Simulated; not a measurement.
# InPd2Er, PBEsol +U: a self-consistent calculation at fixed positions

Program: an electronic-structure code (development build), plane waves with its own PAW datasets. The cell is a slab in vacuum. It was generated, and needn't be a real material.

## Input

Lengths are in Å, energies in eV and positions fractional. Keys for the starting density, mixing and convergence are left out.

```yaml
crystal:
  lattice:
    - [4.629456, 0.0, 0.0]
    - [2.261906, 3.966334, 0.0]
    - [0.0, 0.0, 20.45509622]
  atoms:
    - { symbol: In, position: [0.117933, 0.214111, 0.49117692] }
    - { symbol: Pd, position: [0.534308, 0.439881, 0.51911987], spin: 1.0 }
    - { symbol: Pd, position: [0.803875, 0.792101, 0.41554437], spin: 1.0 }
    - { symbol: Er, position: [0.84083, 0.7627, 0.58445563], spin: 3.0 }
kpoints:
  mp_grid: { grid: [5, 5, 1], shift: [0.5, 0.0, 0.0] }
magnetization:
  spin_polarized: true
scf:
  occupations: { method: methfessel_paxton, width: 0.0473 }
hamiltonian:
  pseudopotentials: { kind: paw }
  xc: pbesol
  hubbard:
    projectors: all-electron-ortho-atomic
    sites: [{ species: Er, l: f, u_eff: 2.25 }]
efield:
  axis: 3
  dipole_correction: true
basis:
  ecutwfc: 420
```

## Result

- Free energy: -31309.4828 eV per cell, -7827.3707 eV per atom (its zero depends on the PAW datasets)
- Energy extrapolated to zero smearing: -31309.4826 eV per cell
- Valence electrons: 71
- k-points at the start of the run: 13
- Spin: collinear, with every site's spin moment under 0.01 μB

Electrons near each atom are the smooth valence density's integral over a sphere (radii in Å: In 1.40, Pd 1.40, Er 1.40). The spheres may overlap, only waves up to 11 Å⁻¹ are summed, and the values aren't ionic charges.

| Atom | Electrons |
|---|---|
| In 1 | 11.60 |
| Pd 2 | 17.35 |
| Pd 3 | 16.97 |
| Er 4 | 20.03 |

Eigenvalues of the Hubbard occupation matrices (spin up; spin down):

- Er 4 4f: 0.00 0.98 0.99 0.99 0.99 1.00 1.00; 0.00 0.98 0.99 0.99 0.99 0.99 1.00

Long-wave Fourier components of the smooth valence density, as its integral over the cell times exp(-iG·r), in electrons:

| h k l | d, Å | Re | Im |
|---|---|---|---|
| 0 0 1 | 20.455 | -64.6 | 3.36 |
| 0 0 2 | 10.227 | 47.8 | -5.97 |
| 0 0 3 | 6.818 | -26.1 | 7.42 |
| 0 0 4 | 5.114 | 6.17 | -7.68 |
| 0 0 5 | 4.091 | 7.02 | 6.93 |
| 1 0 0 | 4.021 | 6.92 | 24.2 |
| 1 1 0 | 3.975 | -15.6 | 12.3 |
| 0 1 0 | 3.966 | -6.00 | 16.0 |
| 1 0 1 | 3.946 | -6.35 | -20.1 |
| 1 0 -1 | 3.946 | -3.85 | -20.5 |
| 1 1 1 | 3.902 | 10.4 | -8.85 |
| 1 1 -1 | 3.902 | 14.1 | -10.7 |
| 0 1 1 | 3.894 | 4.97 | -14.7 |
| 0 1 -1 | 3.894 | 8.05 | -9.09 |

A later search on this cell and these settings reached a lower state, so the state above isn't the ground state. An open f shell has many self-consistent states, and a run often ends in a higher one.
